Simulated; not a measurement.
# In4S3, r2SCAN: a self-consistent calculation at fixed positions

Program: an electronic-structure code (development build), plane waves with its own PAW datasets. The cell is a known structure type with other elements put in, at an estimated volume. It was generated, and needn't be a real material.

## Input

Lengths are in Å, energies in eV and positions fractional. Keys for the starting density, mixing and convergence are left out.

```yaml
crystal:
  lattice:
    - [3.961074, 0.0, 0.0]
    - [-1.980537, 3.430392, 0.0]
    - [-1.980537, 1.143461, 12.368691]
  atoms:
    - { symbol: In, position: [0.1445, 0.8555, 0.4335] }
    - { symbol: In, position: [0.8555, 0.1445, 0.5665] }
    - { symbol: In, position: [0.287, 0.713, 0.861] }
    - { symbol: In, position: [0.713, 0.287, 0.139] }
    - { symbol: S, position: [0.417, 0.583, 0.251] }
    - { symbol: S, position: [0.583, 0.417, 0.749] }
    - { symbol: S, position: [0.0, 0.0, 0.0] }
kpoints:
  mp_grid: { grid: [5, 5, 2], shift: [0.0, 0.0, 0.0] }
magnetization:
  spin_polarized: false
scf:
  occupations: { method: cold, width: 0.0191 }
  lower_state_search: "off"
hamiltonian:
  pseudopotentials: { kind: paw }
  xc: r2scan
basis:
  ecutwfc: 500
```

## Result

- Free energy: -25167.4059 eV per cell, -3595.3437 eV per atom (its zero depends on the PAW datasets)
- Energy extrapolated to zero smearing: -25167.4056 eV per cell
- Valence electrons: 70
- k-points at the start of the run: 18
- Spin: not polarised

Electrons near each atom are the smooth valence density's integral over a sphere (radii in Å: In 1.40, S 1.32). The spheres may overlap, only waves up to 11 Å⁻¹ are summed, and the values aren't ionic charges.

| Atom | Electrons |
|---|---|
| In 1 | 11.43 |
| In 2 | 11.43 |
| In 3 | 11.29 |
| In 4 | 11.29 |
| S 5 | 5.26 |
| S 6 | 5.26 |
| S 7 | 5.26 |

Long-wave Fourier components of the smooth valence density, as its integral over the cell times exp(-iG·r), in electrons:

| h k l | d, Å | Re | Im |
|---|---|---|---|
| 0 0 1 | 12.369 | -1.16 | 0.00 |
| 0 0 2 | 6.184 | 6.12 | 0.00 |
| 0 0 3 | 4.123 | -18.2 | 0.00 |
| 0 1 0 | 3.416 | 4.04 | 0.00 |
| 1 0 0 | 3.416 | 4.04 | 0.00 |
| 1 -1 -1 | 3.416 | 4.05 | 0.00 |
| 0 1 1 | 3.373 | -12.4 | 0.00 |
| 1 0 -1 | 3.373 | -12.4 | 0.00 |
| 1 -1 0 | 3.373 | -12.4 | 0.00 |
| 1 0 1 | 3.217 | -4.52 | 0.00 |
| 0 1 -1 | 3.217 | -4.52 | 0.00 |
| 1 -1 -2 | 3.217 | -4.52 | 0.00 |
| 0 1 2 | 3.114 | -9.23 | 0.00 |
| 1 0 -2 | 3.114 | -9.23 | 0.00 |

This state isn't known to be the ground state.
